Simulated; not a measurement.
# V2F6, PBE +U: a self-consistent calculation at fixed positions

Program: an electronic-structure code (development build), plane waves with its own PAW datasets. The cell matches entry 1000468 of the Crystallography Open Database, at 1.050 times its volume per atom.

## Input

Lengths are in Å, energies in eV and positions fractional. Keys for the starting density, mixing and convergence are left out.

```yaml
crystal:
  lattice:
    - [5.252335, 0.0, 0.0]
    - [-2.626167, 4.548656, 0.0]
    - [-2.626167, 1.516215, 4.552427]
  atoms:
    - { symbol: V, position: [0.0, 0.0, 0.0], spin: 2.0 }
    - { symbol: V, position: [0.5, 0.5, 0.5], spin: -2.0 }
    - { symbol: F, position: [0.6501, 0.75, 0.75] }
    - { symbol: F, position: [0.25, 0.1501, 0.75] }
    - { symbol: F, position: [0.8499, 0.3499, 0.75] }
    - { symbol: F, position: [0.3499, 0.25, 0.25] }
    - { symbol: F, position: [0.75, 0.8499, 0.25] }
    - { symbol: F, position: [0.1501, 0.6501, 0.25] }
kpoints:
  mp_grid: { grid: [4, 4, 4], shift: [0.0, 0.0, 0.0] }
magnetization:
  spin_polarized: true
scf:
  occupations: { method: tetrahedron }
hamiltonian:
  pseudopotentials: { kind: paw }
  xc: pbe
  hubbard:
    projectors: atomic
    sites: [{ species: V, l: d, u_eff: 3.37 }]
    double_counting: amf
basis:
  ecutwfc: 420
```

## Result

- Free energy: -10683.3277 eV per cell, -1335.4160 eV per atom (its zero depends on the PAW datasets)
- Valence electrons: 68
- k-points at the start of the run: 14
- Spin: collinear
- Total spin moment of the cell: about 0.0 μB

Electrons near each atom are the smooth valence density's integral over a sphere (radii in Å: V 1.40, F 0.96). The spheres may overlap, only waves up to 11 Å⁻¹ are summed, and the values aren't ionic charges. The spin moments are the program's own, from other spheres that don't overlap.

| Atom | Electrons | Spin moment, μB |
|---|---|---|
| V 1 | 12.61 | 1.42 |
| V 2 | 12.61 | -1.42 |
| F 3 | 6.74 | 0.00 |
| F 4 | 6.74 | 0.00 |
| F 5 | 6.74 | 0.00 |
| F 6 | 6.74 | 0.00 |
| F 7 | 6.74 | 0.00 |
| F 8 | 6.74 | 0.00 |

Long-wave Fourier components of the smooth valence density, as its integral over the cell times exp(-iG·r), in electrons:

| h k l | d, Å | Re | Im |
|---|---|---|---|
| 0 1 1 | 3.786 | 26.0 | 0.00 |
| 1 0 -1 | 3.786 | 26.0 | 0.00 |
| 1 -1 0 | 3.786 | 26.0 | 0.00 |
| 0 1 -1 | 2.731 | 8.95 | 0.00 |
| 1 0 1 | 2.731 | 8.95 | 0.00 |
| 1 -1 -2 | 2.731 | 8.95 | 0.00 |
| 1 -2 -1 | 2.626 | 1.53 | 0.00 |
| 2 -1 -1 | 2.626 | 1.53 | 0.00 |
| 1 1 0 | 2.626 | 1.53 | 0.00 |
| 0 0 2 | 2.276 | -13.9 | 0.00 |
| 1 -2 -2 | 2.275 | -19.2 | 0.00 |
| 2 -1 0 | 2.275 | -19.2 | 0.00 |
| 1 1 1 | 2.275 | 19.2 | 0.00 |
| 1 1 -1 | 2.275 | -19.2 | 0.00 |

This state isn't known to be the ground state.
